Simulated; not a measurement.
# NOH, r2SCAN: a self-consistent calculation at fixed positions

Program: an electronic-structure code (development build), plane waves with its own PAW datasets. The system is an isolated atom, molecule or cluster in a periodic box.

## Input

Lengths are in Å, energies in eV and positions fractional. Keys for the starting density, mixing and convergence are left out.

```yaml
crystal:
  lattice:
    - [11.70081, 0.0, 0.0]
    - [0.0, 10.89314, 0.0]
    - [0.0, 0.0, 11.584854]
  atoms:
    - { symbol: "N", position: [0.475653237, 0.474016146, 0.516540416] }
    - { symbol: O, position: [0.558703695, 0.525476622, 0.554286628] }
    - { symbol: H, position: [0.441296305, 0.525983854, 0.445713372] }
kpoints:
  mp_grid: { grid: [1, 1, 1], shift: [0.0, 0.0, 0.0] }
magnetization:
  spin_polarized: false
scf:
  occupations: { method: fermi_dirac }
  lower_state_search: "off"
hamiltonian:
  pseudopotentials: { kind: paw }
  xc: r2scan
basis:
  ecutwfc: 500
```

## Result

- Free energy: -965.5770 eV per cell, -321.8590 eV per atom (its zero depends on the PAW datasets)
- Energy extrapolated to zero smearing: -965.5765 eV per cell
- Valence electrons: 12
- k-points at the start of the run: 1
- Spin: not polarised

Electrons near each atom are the smooth valence density's integral over a sphere (radii in Å: N 1.02, O 0.95, H 0.66). The spheres may overlap, only waves up to 11 Å⁻¹ are summed, and the values aren't ionic charges.

| Atom | Electrons |
|---|---|
| N 1 | 5.58 |
| O 2 | 5.95 |
| H 3 | 0.90 |

Long-wave Fourier components of the smooth valence density, as its integral over the cell times exp(-iG·r), in electrons:

| h k l | d, Å | Re | Im |
|---|---|---|---|
| 1 0 0 | 11.701 | -11.1 | 1.11 |
| 0 0 1 | 11.585 | -11.2 | 2.26 |
| 0 1 0 | 10.893 | -11.4 | 0.24 |
| 1 0 1 | 8.232 | 9.73 | -3.06 |
| 1 0 -1 | 8.232 | 11.2 | 1.10 |
| 1 1 0 | 7.973 | 10.2 | -1.25 |
| 1 -1 0 | 7.973 | 11.1 | -0.89 |
| 0 1 1 | 7.936 | 10.6 | -2.35 |
| 0 1 -1 | 7.936 | 10.9 | 1.98 |
| 1 1 1 | 6.568 | -8.71 | 2.93 |
| 1 1 -1 | 6.568 | -10.4 | -0.76 |
| 1 -1 1 | 6.568 | -9.83 | 2.95 |
| 1 -1 -1 | 6.568 | -11.0 | -1.32 |
| 2 0 0 | 5.850 | 8.88 | -1.87 |

This state isn't known to be the ground state.
